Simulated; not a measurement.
# Pd2Dy2, PBE: a self-consistent calculation at fixed positions

Program: an electronic-structure code (development build), plane waves with its own PAW datasets. The cell is a known structure type with other elements put in, at an estimated volume. It was generated, and needn't be a real material.

## Input

Lengths are in Å, energies in eV and positions fractional. Keys for the starting density, mixing and convergence are left out.

```yaml
crystal:
  lattice:
    - [3.439428, 0.0, 0.0]
    - [0.0, 3.439428, 0.0]
    - [0.0, 0.0, 6.878856]
  atoms:
    - { symbol: Pd, position: [0.0, 0.0, 0.0] }
    - { symbol: Dy, position: [0.5, 0.5, 0.25], spin: 3.88, spin_axis: [0.97348, 0.21026, -0.09019] }
    - { symbol: Pd, position: [0.0, 0.0, 0.5] }
    - { symbol: Dy, position: [0.5, 0.5, 0.75], spin: 3.88, spin_axis: [-0.66685, 0.45686, -0.58872] }
kpoints:
  mp_grid: { grid: [5, 5, 3], shift: [0.5, 0.5, 0.5] }
magnetization:
  noncollinear: true
  spin_orbit: false
scf:
  occupations: { method: fermi_dirac, width: 0.105 }
hamiltonian:
  pseudopotentials: { kind: paw }
  xc: pbe
basis:
  ecutwfc: 420
```

## Result

The moments were held by a constraint that the input above leaves out: spin_locking {"lock_directions": true}.

- Free energy: -35159.6764 eV per cell, -8789.9191 eV per atom (its zero depends on the PAW datasets)
- Energy extrapolated to zero smearing: -35159.4792 eV per cell
- Valence electrons: 76
- k-points at the start of the run: 12
- Spin: spinor wavefunctions
- Total spin moment of the cell: about (1.5, 3.2, -3.2) μB

Electrons near each atom are the smooth valence density's integral over a sphere (radii in Å: Pd 1.40, Dy 1.40). The spheres may overlap, only waves up to 11 Å⁻¹ are summed, and the values aren't ionic charges. The spin moments are the program's own, under a smooth weight round each atom that overlaps its neighbours', so an atom can show some of a neighbour's spin and they needn't add up to the total.

| Atom | Electrons | Spin moment (x, y, z), μB |
|---|---|---|
| Pd 1 | 17.35 | 0.00, 0.01, -0.01 |
| Dy 2 | 17.91 | 4.42, 0.95, -0.41 |
| Pd 3 | 17.35 | 0.00, 0.01, -0.01 |
| Dy 4 | 17.91 | -3.02, 2.07, -2.67 |

Long-wave Fourier components of the smooth valence density, as its integral over the cell times exp(-iG·r), in electrons:

| h k l | d, Å | Re | Im |
|---|---|---|---|
| 0 0 2 | 3.439 | -1.71 | 0.00 |
| 0 1 0 | 3.439 | -1.78 | 0.00 |
| 1 0 0 | 3.439 | -1.78 | 0.00 |
| 0 1 2 | 2.432 | 40.3 | 0.00 |
| 0 1 -2 | 2.432 | 40.3 | 0.00 |
| 1 0 2 | 2.432 | 40.3 | 0.00 |
| 1 0 -2 | 2.432 | 40.3 | 0.00 |
| 1 1 0 | 2.432 | 40.2 | 0.00 |
| 1 -1 0 | 2.432 | 40.2 | 0.00 |
| 1 1 2 | 1.986 | -2.67 | 0.00 |
| 1 1 -2 | 1.986 | -2.67 | 0.00 |
| 1 -1 2 | 1.986 | -2.67 | 0.00 |
| 1 -1 -2 | 1.986 | -2.67 | 0.00 |
| 0 0 4 | 1.720 | 25.2 | 0.00 |

An open f shell has many self-consistent states, and a run often ends in a higher one.
